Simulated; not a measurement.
# Li2Tb2O4, PBE +U: a self-consistent calculation at fixed positions

Program: an electronic-structure code (development build), plane waves with its own PAW datasets. The cell is a known structure type with other elements put in, at an estimated volume. It was generated, and needn't be a real material.

## Input

Lengths are in Å, energies in eV and positions fractional. Keys for the starting density, mixing and convergence are left out.

```yaml
crystal:
  lattice:
    - [0.0, 4.508532, 0.0]
    - [4.508532, 0.0, 0.0]
    - [2.254266, 2.254266, -5.202152]
  atoms:
    - { symbol: Li, position: [0.5, 0.5, 0.0] }
    - { symbol: Li, position: [0.25, 0.75, 0.5] }
    - { symbol: Tb, position: [0.0, 0.0, 0.0], spin: -4.0 }
    - { symbol: Tb, position: [0.75, 0.25, 0.5], spin: 4.0 }
    - { symbol: O, position: [0.2234, 0.2234, 0.5532] }
    - { symbol: O, position: [0.9734, 0.4734, 0.0532] }
    - { symbol: O, position: [0.5266, 0.0266, 0.9468] }
    - { symbol: O, position: [0.7766, 0.7766, 0.4468] }
kpoints:
  mp_grid: { grid: [4, 4, 4], shift: [0.0, 0.0, 0.0] }
magnetization:
  spin_polarized: true
scf:
  occupations: { method: fermi_dirac }
  lower_state_search: "off"
hamiltonian:
  pseudopotentials: { kind: paw }
  xc: pbe
  hubbard:
    projectors: all-electron-ortho-atomic
    sites:
      - { species: Tb, l: f, u_eff: 6.91 }
      - { species: O, l: p, u_eff: 0.0 }
    v: [{ species: [Tb, O], l: [f, p], v: 0.65, r_cut: 2.725 }]
basis:
  ecutwfc: 420
```

## Result

- Free energy: -22578.6118 eV per cell, -2822.3265 eV per atom (its zero depends on the PAW datasets)
- Valence electrons: 68
- Spin: collinear
- Total spin moment of the cell: about 0.0 μB

Electrons near each atom are the smooth valence density's integral over a sphere (radii in Å: Li 1.40, Tb 1.40, O 0.95). The spheres may overlap, only waves up to 11 Å⁻¹ are summed, and the values aren't ionic charges. The spin moments are the program's own, from other spheres that don't overlap.

| Atom | Electrons | Spin moment, μB |
|---|---|---|
| Li 1 | 2.70 | 0.00 |
| Li 2 | 2.70 | 0.00 |
| Tb 3 | 16.93 | -5.88 |
| Tb 4 | 16.93 | 5.88 |
| O 5 | 5.69 | -0.01 |
| O 6 | 5.69 | 0.01 |
| O 7 | 5.69 | 0.01 |
| O 8 | 5.69 | -0.01 |

Long-wave Fourier components of the smooth valence density, as the integral over the cell of the density times exp(-iG·r), in electrons:

| h k l | d, Å | Re | Im |
|---|---|---|---|
| 0 1 0 | 4.137 | 13.7 | -13.7 |
| 0 1 1 | 4.137 | 13.7 | 13.7 |
| 1 0 0 | 4.137 | 13.7 | 13.7 |
| 1 0 1 | 4.137 | 13.7 | -13.7 |
| 0 1 2 | 2.749 | 4.84 | -4.84 |
| 0 1 -1 | 2.749 | 4.84 | 4.84 |
| 1 0 2 | 2.749 | 4.84 | 4.84 |
| 1 0 -1 | 2.749 | 4.84 | -4.84 |
| 1 1 0 | 2.718 | 8.73 | 0.00 |
| 1 1 2 | 2.718 | 8.73 | 0.00 |
| 1 -1 1 | 2.718 | 8.73 | 0.00 |
| 1 -1 -1 | 2.718 | 8.73 | 0.00 |
| 0 0 2 | 2.601 | 36.9 | 0.00 |
| 0 2 1 | 2.254 | 35.1 | 0.00 |

This state isn't known to be the ground state. An open f shell has many self-consistent states, and a run often ends in a higher one.
